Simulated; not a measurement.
# NiMn3N, r2SCANh: a self-consistent calculation at fixed positions

Program: an electronic-structure code (development build), plane waves with its own PAW datasets. The cell matches entry 1009044 of the Crystallography Open Database, at 1.008 times its volume per atom.

## Input

Lengths are in Å, energies in eV and positions fractional. Keys for the starting density, mixing and convergence are left out.

```yaml
crystal:
  lattice:
    - [3.896005, 0.0, 0.0]
    - [0.0, 3.896005, 0.0]
    - [0.0, 0.0, 3.896005]
  atoms:
    - { symbol: Ni, position: [0.0, 0.0, 0.0] }
    - { symbol: Mn, position: [0.0, 0.5, 0.5] }
    - { symbol: Mn, position: [0.5, 0.0, 0.5] }
    - { symbol: Mn, position: [0.5, 0.5, 0.0] }
    - { symbol: "N", position: [0.5, 0.5, 0.5] }
kpoints:
  mp_grid: { grid: [3, 3, 3], shift: [0, 0, 0] }
magnetization:
  spin_polarized: false
scf:
  occupations: { method: methfessel_paxton, width: 0.0364 }
hamiltonian:
  pseudopotentials: { kind: paw }
  xc: r2scanh
basis:
  ecutwfc: 500
```

## Result

The hybrid ran on the mesh above. Its free energy and density were then corrected to a 5×5×5 mesh, by adding the change that an r2SCAN run showed between the two meshes.

- Free energy: -17933.3526 eV per cell, -3586.6705 eV per atom (its zero depends on the PAW datasets)
- Valence electrons: 68
- k-points at the start of the run: 4
- Spin: not polarised

Electrons near each atom are the smooth valence density's integral over a sphere (radii in Å: Ni 1.38, Mn 1.40, N 1.02). The spheres may overlap, only waves up to 11 Å⁻¹ are summed, and the values aren't ionic charges.

| Atom | Electrons |
|---|---|
| Ni 1 | 17.52 |
| Mn 2 | 14.87 |
| Mn 3 | 14.87 |
| Mn 4 | 14.87 |
| N 5 | 5.18 |

Long-wave Fourier components of the smooth valence density, as its integral over the cell times exp(-iG·r), in electrons:

| h k l | d, Å | Re | Im |
|---|---|---|---|
| 0 0 1 | 3.896 | -0.58 | 0.00 |
| 0 1 0 | 3.896 | -0.58 | 0.00 |
| 1 0 0 | 3.896 | -0.58 | 0.00 |
| 0 1 1 | 2.755 | 6.28 | 0.00 |
| 0 1 -1 | 2.755 | 6.28 | 0.00 |
| 1 0 1 | 2.755 | 6.28 | 0.00 |
| 1 0 -1 | 2.755 | 6.28 | 0.00 |
| 1 1 0 | 2.755 | 6.28 | 0.00 |
| 1 -1 0 | 2.755 | 6.28 | 0.00 |
| 1 1 1 | 2.249 | 33.9 | 0.00 |
| 1 1 -1 | 2.249 | 33.9 | 0.00 |
| 1 -1 1 | 2.249 | 33.9 | 0.00 |
| 1 -1 -1 | 2.249 | 33.9 | 0.00 |
| 0 0 2 | 1.948 | 34.0 | 0.00 |

This state isn't known to be the ground state.
